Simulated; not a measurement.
# Fe2Yb4S7, a composed functional: a self-consistent calculation at fixed positions

Program: an electronic-structure code (development build), plane waves with its own PAW datasets. The cell is a crystal's, with a point defect. It was generated, and needn't be a real material.

## Input

Lengths are in Å, energies in eV and positions fractional. Keys for the starting density, mixing and convergence are left out.

```yaml
crystal:
  lattice:
    - [0.018547, 5.507844, 5.515698]
    - [5.463094, 0.032365, 5.501881]
    - [5.470587, 5.501519, 0.024872]
  atoms:
    - { symbol: Fe, position: [0.976524, 0.01935, 0.995884] }
    - { symbol: Fe, position: [0.262338, 0.226631, 0.274281] }
    - { symbol: Yb, position: [0.633746, 0.644977, 0.63558] }
    - { symbol: Yb, position: [0.095576, 0.640025, 0.626616] }
    - { symbol: Yb, position: [0.597895, 0.618392, 0.131632] }
    - { symbol: Yb, position: [0.638815, 0.124351, 0.574761] }
    - { symbol: S, position: [0.362702, 0.861404, 0.893936] }
    - { symbol: S, position: [0.377289, 0.379117, 0.835103] }
    - { symbol: S, position: [0.887525, 0.383686, 0.859923] }
    - { symbol: S, position: [0.904658, 0.367006, 0.351913] }
    - { symbol: S, position: [0.869498, 0.909448, 0.852232] }
    - { symbol: S, position: [0.370376, 0.846282, 0.344598] }
    - { symbol: S, position: [0.886245, 0.877941, 0.374928] }
kpoints:
  mp_grid: { grid: [3, 3, 3], shift: [0.0, 0.0, 0.5] }
magnetization:
  spin_polarized: false
scf:
  occupations: { method: fermi_dirac, width: 0.0341 }
  lower_state_search: "off"
hamiltonian:
  pseudopotentials: { kind: paw }
  xc: { exchange: slater, correlation: lda }
basis:
  ecutwfc: 420
```

## Result

- Free energy: -69178.1888 eV per cell, -5321.3991 eV per atom (its zero depends on the PAW datasets)
- Energy extrapolated to zero smearing: -69178.1275 eV per cell
- Valence electrons: 170
- k-points at the start of the run: 14
- Spin: not polarised

Electrons near each atom are the smooth valence density's integral over a sphere (radii in Å: Fe 1.40, Yb 1.40, S 1.32). The spheres may overlap, only waves up to 11 Å⁻¹ are summed, and the values aren't ionic charges.

| Atom | Electrons |
|---|---|
| Fe 1 | 15.43 |
| Fe 2 | 15.12 |
| Yb 3 | 22.07 |
| Yb 4 | 22.19 |
| Yb 5 | 22.16 |
| Yb 6 | 22.10 |
| S 7 | 5.31 |
| S 8 | 5.18 |
| S 9 | 5.40 |
| S 10 | 5.23 |
| S 11 | 5.26 |
| S 12 | 5.36 |
| S 13 | 5.48 |

Long-wave Fourier components of the smooth valence density, as its integral over the cell times exp(-iG·r), in electrons:

| h k l | d, Å | Re | Im |
|---|---|---|---|
| 1 1 1 | 6.358 | -9.13 | -24.9 |
| 1 0 0 | 6.329 | -9.69 | 22.4 |
| 0 0 1 | 6.320 | -18.0 | 15.2 |
| 0 1 0 | 6.308 | -7.56 | 20.5 |
| 1 1 0 | 5.496 | 2.42 | -4.68 |
| 1 0 1 | 5.488 | -5.60 | 0.90 |
| 0 1 1 | 5.457 | -10.3 | -6.39 |
| 2 1 1 | 3.897 | 28.9 | 11.6 |
| 1 1 2 | 3.879 | 26.9 | 13.3 |
| 1 2 1 | 3.877 | 31.3 | 6.18 |
| 0 1 -1 | 3.870 | 21.6 | 4.22 |
| 1 0 -1 | 3.869 | 21.1 | -12.0 |
| 1 -1 0 | 3.861 | 21.6 | 3.24 |
| 2 2 1 | 3.321 | 26.8 | -42.5 |

This state isn't known to be the ground state.
